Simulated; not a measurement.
# Tl2Ba2Se8B2, r2SCAN: a self-consistent calculation at fixed positions

Program: an electronic-structure code (development build), plane waves with its own PAW datasets. The cell is a known structure type with other elements put in, at an estimated volume. It was generated, and needn't be a real material.

## Input

Lengths are in Å, energies in eV and positions fractional. Keys for the starting density, mixing and convergence are left out.

```yaml
crystal:
  lattice:
    - [0.0, 6.40604, 0.0]
    - [7.6869, -3.20302, 0.0]
    - [1.559524, 0.0, -7.594692]
  atoms:
    - { symbol: Tl, position: [0.4535, 0.907, 0.2573] }
    - { symbol: Tl, position: [0.5465, 0.093, 0.7427] }
    - { symbol: Ba, position: [0.81908, 0.63816, 0.69226] }
    - { symbol: Ba, position: [0.18092, 0.36184, 0.30774] }
    - { symbol: Se, position: [0.3411, 0.6822, 0.5497] }
    - { symbol: Se, position: [0.6589, 0.3178, 0.4503] }
    - { symbol: Se, position: [0.9657, 0.9314, 0.3195] }
    - { symbol: Se, position: [0.0343, 0.0686, 0.6805] }
    - { symbol: Se, position: [0.61098, 0.71916, 0.0688] }
    - { symbol: Se, position: [0.89182, 0.28084, 0.9312] }
    - { symbol: Se, position: [0.38902, 0.28084, 0.9312] }
    - { symbol: Se, position: [0.10818, 0.71916, 0.0688] }
    - { symbol: B, position: [0.8969, 0.7938, 0.1556] }
    - { symbol: B, position: [0.1031, 0.2062, 0.8444] }
kpoints:
  mp_grid: { grid: [3, 3, 3], shift: [0.0, 0.0, 0.0] }
magnetization:
  spin_polarized: false
scf:
  occupations: { method: fermi_dirac }
  lower_state_search: "off"
hamiltonian:
  pseudopotentials: { kind: paw }
  xc: r2scan
basis:
  ecutwfc: 500
```

## Result

- Free energy: -78993.4436 eV per cell, -5642.3888 eV per atom (its zero depends on the PAW datasets)
- Energy extrapolated to zero smearing: -78993.3707 eV per cell
- Valence electrons: 180
- k-points at the start of the run: 10
- Spin: not polarised

Electrons near each atom are the smooth valence density's integral over a sphere (radii in Å: Tl 1.40, Ba 1.40, Se 1.40, B 1.15). The spheres may overlap, only waves up to 11 Å⁻¹ are summed, and the values aren't ionic charges.

| Atom | Electrons |
|---|---|
| Tl 1 | 11.24 |
| Tl 2 | 11.24 |
| Ba 3 | 7.31 |
| Ba 4 | 7.31 |
| Se 5 | 14.99 |
| Se 6 | 14.99 |
| Se 7 | 15.34 |
| Se 8 | 15.34 |
| Se 9 | 15.29 |
| Se 10 | 15.29 |
| Se 11 | 15.29 |
| Se 12 | 15.29 |
| B 13 | 3.47 |
| B 14 | 3.47 |

Long-wave Fourier components of the smooth valence density, as its integral over the cell times exp(-iG·r), in electrons:

| h k l | d, Å | Re | Im |
|---|---|---|---|
| 0 0 1 | 7.595 | 9.12 | 0.00 |
| 0 1 0 | 7.530 | 13.4 | 0.00 |
| 0 1 1 | 5.983 | 25.3 | 0.00 |
| 1 0 0 | 5.895 | 2.06 | 0.00 |
| 1 -1 0 | 5.895 | 2.06 | 0.00 |
| 0 1 -1 | 4.879 | -36.9 | 0.00 |
| 1 0 1 | 4.845 | 2.54 | 0.00 |
| 1 -1 -1 | 4.845 | 2.54 | 0.00 |
| 1 0 -1 | 4.489 | 5.03 | 0.00 |
| 1 -1 1 | 4.489 | 5.03 | 0.00 |
| 1 1 0 | 3.951 | 22.7 | 0.00 |
| 1 -2 0 | 3.951 | 22.7 | 0.00 |
| 0 0 2 | 3.797 | 11.0 | 0.00 |
| 0 2 0 | 3.765 | -44.0 | 0.00 |

This state isn't known to be the ground state.
